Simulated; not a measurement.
# Hg6Si2O7S, PBE: a self-consistent calculation at fixed positions

Program: an electronic-structure code (development build), plane waves with its own PAW datasets. The cell is a crystal's, with a point defect. It was generated, and needn't be a real material.

## Input

Lengths are in Å, energies in eV and positions fractional. Keys for the starting density, mixing and convergence are left out.

```yaml
crystal:
  lattice:
    - [6.155646, 4.016965, 0.003828]
    - [6.168961, -4.037349, 0.007244]
    - [2.320308, -0.00137, -5.839858]
  atoms:
    - { symbol: Hg, position: [0.124517, 0.110115, 0.956318] }
    - { symbol: Hg, position: [0.876425, 0.882484, 0.052162] }
    - { symbol: Hg, position: [0.364348, 0.859435, 0.44533] }
    - { symbol: Hg, position: [0.135994, 0.634955, 0.588916] }
    - { symbol: Hg, position: [0.641321, 0.124939, 0.577789] }
    - { symbol: Hg, position: [0.882589, 0.354952, 0.415666] }
    - { symbol: Si, position: [0.652641, 0.654253, 0.893716] }
    - { symbol: Si, position: [0.35861, 0.348279, 0.111187] }
    - { symbol: O, position: [0.321364, 0.284159, 0.885822] }
    - { symbol: O, position: [0.68344, 0.705839, 0.11526] }
    - { symbol: O, position: [0.482996, 0.146329, 0.260596] }
    - { symbol: O, position: [0.861878, 0.512467, 0.708157] }
    - { symbol: O, position: [0.515553, 0.856092, 0.726489] }
    - { symbol: O, position: [0.143613, 0.473007, 0.268428] }
    - { symbol: O, position: [0.519382, 0.501368, 0.017595] }
    - { symbol: S, position: [0.479983, 0.017829, 0.98741] }
kpoints:
  mp_grid: { grid: [3, 3, 3], shift: [0.5, 0.5, 0.0] }
magnetization:
  spin_polarized: false
scf:
  occupations: { method: fermi_dirac, width: 0.0297 }
  lower_state_search: "off"
hamiltonian:
  pseudopotentials: { kind: paw }
  xc: pbe
basis:
  ecutwfc: 420
```

## Result

- Free energy: -89021.3191 eV per cell, -5563.8324 eV per atom (its zero depends on the PAW datasets)
- Energy extrapolated to zero smearing: -89021.3180 eV per cell
- Valence electrons: 176
- k-points at the start of the run: 14
- Spin: not polarised

Electrons near each atom are the smooth valence density's integral over a sphere (radii in Å: Hg 1.40, Si 1.40, O 0.95, S 1.32). The spheres may overlap, only waves up to 11 Å⁻¹ are summed, and the values aren't ionic charges.

| Atom | Electrons |
|---|---|
| Hg 1 | 18.60 |
| Hg 2 | 18.54 |
| Hg 3 | 18.53 |
| Hg 4 | 18.49 |
| Hg 5 | 18.57 |
| Hg 6 | 18.49 |
| Si 7 | 6.33 |
| Si 8 | 6.29 |
| O 9 | 5.76 |
| O 10 | 5.75 |
| O 11 | 5.78 |
| O 12 | 5.62 |
| O 13 | 5.73 |
| O 14 | 5.71 |
| O 15 | 5.84 |
| S 16 | 5.63 |

Long-wave Fourier components of the smooth valence density, as its integral over the cell times exp(-iG·r), in electrons:

| h k l | d, Å | Re | Im |
|---|---|---|---|
| 0 1 0 | 6.600 | 17.0 | -0.02 |
| 1 0 0 | 6.579 | 4.50 | -0.96 |
| 0 0 1 | 5.842 | -8.75 | 1.23 |
| 1 1 0 | 5.729 | -13.9 | -1.03 |
| 1 1 1 | 5.146 | -15.9 | 0.73 |
| 0 1 1 | 4.921 | 15.5 | 0.83 |
| 1 0 1 | 4.917 | 10.5 | -1.05 |
| 1 -1 0 | 4.027 | -26.1 | 2.23 |
| 0 1 -1 | 3.977 | 17.9 | -3.13 |
| 1 0 -1 | 3.970 | 2.97 | 2.43 |
| 1 2 1 | 3.534 | -11.0 | -0.17 |
| 2 1 1 | 3.526 | -4.92 | 3.99 |
| 1 1 -1 | 3.497 | -0.32 | 0.91 |
| 1 2 0 | 3.455 | -5.21 | 2.79 |

This state isn't known to be the ground state.
